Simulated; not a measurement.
# CuO2Cr, a composed functional: a self-consistent calculation at fixed positions

Program: an electronic-structure code (development build), plane waves with its own PAW datasets. The cell is strained, with displaced atoms. It was generated, and needn't be a real material.

## Input

Lengths are in Å, energies in eV and positions fractional. Keys for the starting density, mixing and convergence are left out.

```yaml
crystal:
  lattice:
    - [2.933125, 0.060667, -0.042997]
    - [-1.414024, 2.631815, -0.021774]
    - [-0.117452, -1.870548, 5.79966]
  atoms:
    - { symbol: Cu, position: [0.955127, 0.970726, 0.005197], spin: 1.0 }
    - { symbol: O, position: [0.163541, 0.268249, 0.343643] }
    - { symbol: O, position: [0.935146, 0.803672, 0.666544] }
    - { symbol: Cr, position: [0.555252, 0.032775, 0.508754], spin: -3.0 }
kpoints:
  mp_grid: { grid: [4, 4, 2], shift: [0, 0, 0] }
magnetization:
  spin_polarized: true
scf:
  occupations: { method: fermi_dirac, width: 0.0145 }
hamiltonian:
  pseudopotentials: { kind: paw }
  xc:
    exchange: pbe
    correlation: pbe
    exx: { coeff: 0.24, omega: 0.254 }
basis:
  ecutwfc: 420
```

## Result

The hybrid ran on the mesh above. Its free energy and density were then corrected to a 7×7×3 mesh, by adding the change that a PBE run showed between the two meshes.

- Free energy: -11136.7154 eV per cell, -2784.1788 eV per atom (its zero depends on the PAW datasets)
- Valence electrons: 45
- k-points at the start of the run: 20
- Spin: collinear
- Total spin moment of the cell: about -3.0 μB

Electrons near each atom are the smooth valence density's integral over a sphere (radii in Å: Cu 1.40, O 0.95, Cr 1.40). The spheres may overlap, only waves up to 11 Å⁻¹ are summed, and the values aren't ionic charges. The spin moments are the program's own, from other spheres that don't overlap.

| Atom | Electrons | Spin moment, μB |
|---|---|---|
| Cu 1 | 18.54 | -0.01 |
| O 2 | 5.80 | 0.00 |
| O 3 | 5.82 | 0.00 |
| Cr 4 | 14.24 | -2.39 |

Long-wave Fourier components of the smooth valence density, as its integral over the cell times exp(-iG·r), in electrons:

| h k l | d, Å | Re | Im |
|---|---|---|---|
| 0 0 1 | 5.767 | -0.65 | 0.28 |
| 0 0 2 | 2.883 | 19.4 | -1.68 |
| 0 1 -1 | 2.641 | 11.3 | 2.96 |
| 1 0 0 | 2.566 | 10.9 | 4.73 |
| 1 0 -1 | 2.528 | 21.8 | 1.40 |
| 0 1 0 | 2.519 | 22.0 | 0.56 |
| 1 -1 0 | 2.501 | 10.9 | 1.96 |
| 1 -1 1 | 2.418 | 22.2 | -0.85 |
| 0 1 -2 | 2.299 | 13.1 | 3.49 |
| 1 0 1 | 2.196 | 12.5 | 2.37 |
| 1 -1 -1 | 2.189 | 12.9 | 1.30 |
| 1 0 -2 | 2.126 | -1.45 | 7.24 |
| 0 1 1 | 2.077 | -0.54 | 5.04 |
| 1 -1 2 | 2.031 | -0.59 | 2.90 |

This state isn't known to be the ground state.
